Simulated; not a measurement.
# B6Si, LDA with spin-orbit coupling: a self-consistent calculation at fixed positions

Program: an electronic-structure code (development build), plane waves with its own PAW datasets. The cell is a known structure type with other elements put in, at an estimated volume, with no exact symmetry. It was generated, and needn't be a real material.

## Input

Lengths are in Å, energies in eV and positions fractional. Keys for the starting density, mixing and convergence are left out.

```yaml
crystal:
  lattice:
    - [4.16802491, -0.04837314, -0.09419385]
    - [-0.04837314, 4.01189065, 0.03280217]
    - [-0.09419385, 0.03280217, 4.13968074]
  atoms:
    - { symbol: B, position: [0.213703, 0.509278, 0.582371] }
    - { symbol: B, position: [0.519225, 0.180923, 0.518144] }
    - { symbol: B, position: [0.814863, 0.500147, 0.559672] }
    - { symbol: B, position: [0.488767, 0.854377, 0.522984] }
    - { symbol: B, position: [0.504688, 0.535476, 0.230971] }
    - { symbol: B, position: [0.483661, 0.478598, 0.791436] }
    - { symbol: Si, position: [0.976555, 0.976932, 0.04299] }
kpoints:
  mp_grid: { grid: [4, 5, 4], shift: [0.5, 0.5, 0.0] }
magnetization:
  noncollinear: true
  spin_orbit: true
scf:
  occupations: { method: fermi_dirac }
hamiltonian:
  pseudopotentials: { kind: paw_fr }
  xc: lda
basis:
  ecutwfc: 420
```

## Result

- Free energy: -1500.1606 eV per cell, -214.3087 eV per atom (its zero depends on the PAW datasets)
- Energy extrapolated to zero smearing: -1500.1476 eV per cell
- Valence electrons: 22
- k-points at the start of the run: 40
- Spin: spinor wavefunctions, with every site's spin moment under 0.01 μB

Electrons near each atom are the smooth valence density's integral over a sphere (radii in Å: B 1.15, Si 1.40). The spheres may overlap, only waves up to 11 Å⁻¹ are summed, and the values aren't ionic charges.

| Atom | Electrons |
|---|---|
| B 1 | 3.71 |
| B 2 | 3.90 |
| B 3 | 3.34 |
| B 4 | 3.72 |
| B 5 | 3.12 |
| B 6 | 3.85 |
| Si 7 | 2.53 |

Long-wave Fourier components of the smooth valence density, as its integral over the cell times exp(-iG·r), in electrons:

| h k l | d, Å | Re | Im |
|---|---|---|---|
| 1 0 0 | 4.164 | -5.05 | 0.07 |
| 0 0 1 | 4.136 | -5.12 | 1.77 |
| 0 1 0 | 4.011 | -4.05 | 0.27 |
| 1 0 -1 | 3.003 | 1.95 | 0.28 |
| 1 -1 0 | 2.923 | 0.91 | 0.17 |
| 0 1 1 | 2.902 | 1.65 | -1.06 |
| 1 0 1 | 2.870 | 2.60 | -0.20 |
| 0 1 -1 | 2.857 | 0.75 | 1.49 |
| 1 1 0 | 2.856 | 1.31 | 0.55 |
| 1 -1 -1 | 2.437 | 2.60 | 0.61 |
| 1 1 -1 | 2.372 | 2.62 | 0.26 |
| 1 -1 1 | 2.340 | 2.34 | -0.27 |
| 1 1 1 | 2.328 | 1.27 | -0.39 |
| 2 0 0 | 2.082 | 1.70 | 0.27 |

This state isn't known to be the ground state.
